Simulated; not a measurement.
# Na4Pb2Sb2, PBE: a self-consistent calculation at fixed positions

Program: an electronic-structure code (development build), plane waves with its own PAW datasets. The cell is a known structure type with other elements put in, then strained and with its atoms displaced. It was generated, and needn't be a real material.

## Input

Lengths are in Å, energies in eV and positions fractional. Keys for the starting density, mixing and convergence are left out.

```yaml
crystal:
  lattice:
    - [4.806622, 4.078257, -0.00231]
    - [4.80803, -4.079913, 0.005862]
    - [-0.002207, 0.00597, -5.961712]
  atoms:
    - { symbol: Na, position: [0.658062, 0.986008, 0.74219] }
    - { symbol: Na, position: [0.359486, 0.034807, 0.221462] }
    - { symbol: Na, position: [0.892861, 0.666729, 0.257633] }
    - { symbol: Na, position: [0.021823, 0.378074, 0.788537] }
    - { symbol: Pb, position: [0.537307, 0.564238, 0.014926] }
    - { symbol: Pb, position: [0.493656, 0.474766, 0.489505] }
    - { symbol: Sb, position: [0.270738, 0.822623, 0.699871] }
    - { symbol: Sb, position: [0.797451, 0.240493, 0.201329] }
kpoints:
  mp_grid: { grid: [3, 3, 3], shift: [0.5, 0.5, 0.5] }
magnetization:
  spin_polarized: false
scf:
  occupations: { method: fermi_dirac }
  lower_state_search: "off"
hamiltonian:
  pseudopotentials: { kind: paw }
  xc: pbe
basis:
  ecutwfc: 420
```

## Result

- Free energy: -42726.3657 eV per cell, -5340.7957 eV per atom (its zero depends on the PAW datasets)
- Energy extrapolated to zero smearing: -42726.3032 eV per cell
- Valence electrons: 94
- k-points at the start of the run: 14
- Spin: not polarised

Electrons near each atom are the smooth valence density's integral over a sphere (radii in Å: Na 1.40, Pb 1.40, Sb 1.40). The spheres may overlap, only waves up to 11 Å⁻¹ are summed, and the values aren't ionic charges.

| Atom | Electrons |
|---|---|
| Na 1 | 8.29 |
| Na 2 | 8.25 |
| Na 3 | 8.33 |
| Na 4 | 8.24 |
| Pb 5 | 12.26 |
| Pb 6 | 12.20 |
| Sb 7 | 13.18 |
| Sb 8 | 13.24 |

Long-wave Fourier components of the smooth valence density, as its integral over the cell times exp(-iG·r), in electrons:

| h k l | d, Å | Re | Im |
|---|---|---|---|
| 0 1 0 | 6.222 | -9.85 | 1.80 |
| 1 0 0 | 6.220 | -16.4 | 6.28 |
| 0 0 1 | 5.962 | 2.48 | -2.02 |
| 1 1 0 | 4.807 | 16.3 | -14.1 |
| 0 1 -1 | 4.309 | 10.1 | -7.27 |
| 1 0 1 | 4.306 | 17.6 | 6.68 |
| 1 0 -1 | 4.302 | -12.3 | 8.82 |
| 0 1 1 | 4.300 | -11.8 | 1.54 |
| 1 -1 0 | 4.079 | -11.8 | -0.73 |
| 1 1 -1 | 3.744 | -2.61 | -7.94 |
| 1 1 1 | 3.741 | -3.71 | -8.95 |
| 1 -1 1 | 3.370 | -19.3 | -2.11 |
| 1 -1 -1 | 3.363 | 16.5 | 11.4 |
| 0 2 0 | 3.111 | 7.66 | 2.25 |

This state isn't known to be the ground state.
